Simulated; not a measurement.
# Cu4Te6Hf2, PBE: a self-consistent calculation at fixed positions

Program: an electronic-structure code (development build), plane waves with its own PAW datasets. The cell is a slab in vacuum. It was generated, and needn't be a real material.

## Input

Lengths are in Å, energies in eV and positions fractional. Keys for the starting density, mixing and convergence are left out.

```yaml
crystal:
  lattice:
    - [3.814823, 0.0, 0.0]
    - [-2.105091, 9.969146, 0.0]
    - [0.0, 0.0, 17.23624]
  atoms:
    - { symbol: Cu, position: [0.962643, 0.907281, 0.065079] }
    - { symbol: Cu, position: [0.19941, 0.188109, 0.355644] }
    - { symbol: Te, position: [0.476891, 0.8647, 0.150366] }
    - { symbol: Te, position: [0.653407, 0.237645, 0.262543] }
    - { symbol: Te, position: [0.329648, 0.570253, 0.32185] }
    - { symbol: Te, position: [0.82045, 0.533264, 0.084079] }
    - { symbol: Cu, position: [0.362348, 0.646223, 0.173245] }
    - { symbol: Cu, position: [0.765539, 0.504563, 0.238284] }
    - { symbol: Te, position: [0.00293, 0.916229, 0.320957] }
    - { symbol: Te, position: [0.103253, 0.187308, 0.072582] }
    - { symbol: Hf, position: [0.327555, 0.723379, 0.029177] }
    - { symbol: Hf, position: [0.78232, 0.39816, 0.390192] }
kpoints:
  mp_grid: { grid: [5, 2, 1], shift: [0.0, 0.5, 0.0] }
magnetization:
  spin_polarized: false
scf:
  occupations: { method: fermi_dirac }
  lower_state_search: "off"
hamiltonian:
  pseudopotentials: { kind: paw }
  xc: pbe
basis:
  ecutwfc: 420
```

## Result

- Free energy: -99817.7570 eV per cell, -8318.1464 eV per atom (its zero depends on the PAW datasets)
- Energy extrapolated to zero smearing: -99817.6105 eV per cell
- Valence electrons: 224
- k-points at the start of the run: 5
- Spin: not polarised

Electrons near each atom are the smooth valence density's integral over a sphere (radii in Å: Cu 1.40, Te 1.40, Hf 1.40). The spheres may overlap, only waves up to 11 Å⁻¹ are summed, and the values aren't ionic charges.

| Atom | Electrons |
|---|---|
| Cu 1 | 18.76 |
| Cu 2 | 18.57 |
| Te 3 | 14.51 |
| Te 4 | 14.19 |
| Te 5 | 14.35 |
| Te 6 | 14.27 |
| Cu 7 | 19.01 |
| Cu 8 | 18.79 |
| Te 9 | 13.92 |
| Te 10 | 13.91 |
| Hf 11 | 24.16 |
| Hf 12 | 23.91 |

Long-wave Fourier components of the smooth valence density, as the integral over the cell of the density times exp(-iG·r), in electrons:

| h k l | d, Å | Re | Im |
|---|---|---|---|
| 0 0 1 | 17.236 | 43.2 | -150 |
| 0 1 0 | 9.969 | -29.4 | 17.3 |
| 0 1 1 | 8.630 | 14.3 | 79.2 |
| 0 1 -1 | 8.630 | 11.4 | 27.3 |
| 0 0 2 | 8.618 | -14.4 | -11.3 |
| 0 1 2 | 6.520 | 69.4 | 5.64 |
| 0 1 -2 | 6.520 | -33.2 | 28.1 |
| 0 0 3 | 5.745 | 50.5 | -48.3 |
| 0 2 0 | 4.985 | -4.64 | -2.13 |
| 0 1 3 | 4.978 | 9.85 | -26.1 |
| 0 1 -3 | 4.978 | 1.67 | -5.39 |
| 0 2 1 | 4.788 | -20.2 | -21.6 |
| 0 2 -1 | 4.788 | -12.5 | -7.34 |
| 0 2 2 | 4.315 | -33.4 | 15.6 |

This state isn't known to be the ground state.
